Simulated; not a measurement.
# Au4Be4, r2SCAN: a self-consistent calculation at fixed positions

Program: an electronic-structure code (development build), plane waves with its own PAW datasets. The cell matches entry 1510595 of the Crystallography Open Database, at 0.971 times its volume per atom.

## Input

Lengths are in Å, energies in eV and positions fractional. Keys for the starting density, mixing and convergence are left out.

```yaml
crystal:
  lattice:
    - [4.622799, 0.0, 0.0]
    - [0.0, 4.622799, 0.0]
    - [0.0, 0.0, 4.622799]
  atoms:
    - { symbol: Au, position: [0.15, 0.15, 0.15] }
    - { symbol: Au, position: [0.35, 0.85, 0.65] }
    - { symbol: Au, position: [0.65, 0.35, 0.85] }
    - { symbol: Au, position: [0.85, 0.65, 0.35] }
    - { symbol: Be, position: [0.844, 0.844, 0.844] }
    - { symbol: Be, position: [0.656, 0.156, 0.344] }
    - { symbol: Be, position: [0.344, 0.656, 0.156] }
    - { symbol: Be, position: [0.156, 0.344, 0.656] }
kpoints:
  mp_grid: { grid: [4, 4, 4], shift: [0.5, 0.5, 0.5] }
magnetization:
  spin_polarized: false
scf:
  occupations: { method: gaussian, width: 0.2125 }
  lower_state_search: "off"
hamiltonian:
  pseudopotentials: { kind: paw }
  xc: r2scan
basis:
  ecutwfc: 500
```

## Result

- Free energy: -53028.3157 eV per cell, -6628.5395 eV per atom (its zero depends on the PAW datasets)
- Energy extrapolated to zero smearing: -53028.2964 eV per cell
- Valence electrons: 84
- k-points at the start of the run: 4
- Spin: not polarised

Electrons near each atom are the smooth valence density's integral over a sphere (radii in Å: Au 1.40, Be 1.31). The spheres may overlap, only waves up to 11 Å⁻¹ are summed, and the values aren't ionic charges.

| Atom | Electrons |
|---|---|
| Au 1 | 18.16 |
| Au 2 | 18.16 |
| Au 3 | 18.16 |
| Au 4 | 18.16 |
| Be 5 | 2.09 |
| Be 6 | 2.09 |
| Be 7 | 2.09 |
| Be 8 | 2.09 |

Long-wave Fourier components of the smooth valence density, as its integral over the cell times exp(-iG·r), in electrons:

| h k l | d, Å | Re | Im |
|---|---|---|---|
| 0 1 1 | 3.269 | 0.00 | -22.6 |
| 0 1 -1 | 3.269 | 0.00 | -22.6 |
| 1 0 1 | 3.269 | 0.00 | -22.6 |
| 1 0 -1 | 3.269 | 0.00 | 22.6 |
| 1 1 0 | 3.269 | 0.00 | -22.6 |
| 1 -1 0 | 3.269 | 0.00 | -22.6 |
| 1 1 1 | 2.669 | 8.71 | 21.3 |
| 1 1 -1 | 2.669 | 8.71 | -21.3 |
| 1 -1 1 | 2.669 | 8.71 | -21.3 |
| 1 -1 -1 | 2.669 | 8.71 | 21.3 |
| 0 0 2 | 2.311 | -11.1 | 0.00 |
| 0 2 0 | 2.311 | -11.1 | 0.00 |
| 2 0 0 | 2.311 | -11.1 | 0.00 |
| 0 1 2 | 2.067 | 0.00 | -16.5 |

This state isn't known to be the ground state.
